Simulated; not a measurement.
# Na4Ag2Sb2, r2SCAN: a self-consistent calculation at fixed positions

Program: an electronic-structure code (development build), plane waves with its own PAW datasets. The cell is strained, with displaced atoms. It was generated, and needn't be a real material.

## Input

Lengths are in Å, energies in eV and positions fractional. Keys for the starting density, mixing and convergence are left out.

```yaml
crystal:
  lattice:
    - [4.644431, 4.060035, 0.007759]
    - [4.569976, -3.972494, 0.104273]
    - [-0.069604, 0.070501, -5.961462]
  atoms:
    - { symbol: Na, position: [0.718692, 0.959196, 0.756909] }
    - { symbol: Na, position: [0.362007, 0.039492, 0.27552] }
    - { symbol: Na, position: [0.952306, 0.684541, 0.220427] }
    - { symbol: Na, position: [0.027194, 0.322196, 0.74701] }
    - { symbol: Ag, position: [0.53838, 0.509078, 0.971385] }
    - { symbol: Ag, position: [0.543955, 0.499708, 0.491915] }
    - { symbol: Sb, position: [0.188391, 0.818063, 0.743196] }
    - { symbol: Sb, position: [0.789117, 0.205232, 0.243329] }
kpoints:
  mp_grid: { grid: [3, 3, 3], shift: [0.5, 0.5, 0.0] }
magnetization:
  spin_polarized: false
scf:
  occupations: { method: cold, width: 0.0479 }
  lower_state_search: "off"
hamiltonian:
  pseudopotentials: { kind: paw }
  xc: r2scan
basis:
  ecutwfc: 500
```

## Result

- Free energy: -34163.4183 eV per cell, -4270.4273 eV per atom (its zero depends on the PAW datasets)
- Energy extrapolated to zero smearing: -34163.4183 eV per cell
- Valence electrons: 104
- k-points at the start of the run: 14
- Spin: not polarised

Electrons near each atom are the smooth valence density's integral over a sphere (radii in Å: Na 1.40, Ag 1.40, Sb 1.40). The spheres may overlap, only waves up to 11 Å⁻¹ are summed, and the values aren't ionic charges.

| Atom | Electrons |
|---|---|
| Na 1 | 8.25 |
| Na 2 | 8.22 |
| Na 3 | 8.22 |
| Na 4 | 8.23 |
| Ag 5 | 17.99 |
| Ag 6 | 18.05 |
| Sb 7 | 13.10 |
| Sb 8 | 13.20 |

Long-wave Fourier components of the smooth valence density, as the integral over the cell of the density times exp(-iG·r), in electrons:

| h k l | d, Å | Re | Im |
|---|---|---|---|
| 1 0 0 | 6.111 | -16.0 | 12.0 |
| 0 1 0 | 5.996 | -16.1 | 0.50 |
| 0 0 1 | 5.959 | 0.14 | 2.43 |
| 1 1 0 | 4.606 | 34.9 | -6.98 |
| 0 1 -1 | 4.300 | 10.6 | 2.44 |
| 1 0 1 | 4.271 | 13.5 | 5.29 |
| 1 0 -1 | 4.261 | -9.72 | -1.27 |
| 0 1 1 | 4.157 | -12.6 | 1.06 |
| 1 -1 0 | 4.015 | 6.27 | -8.92 |
| 1 1 -1 | 3.687 | -2.25 | -2.95 |
| 1 1 1 | 3.602 | 1.65 | 6.51 |
| 1 -1 1 | 3.368 | -13.7 | 7.45 |
| 1 -1 -1 | 3.293 | 14.6 | -4.00 |
| 2 0 0 | 3.056 | 12.5 | -9.20 |

This state isn't known to be the ground state.
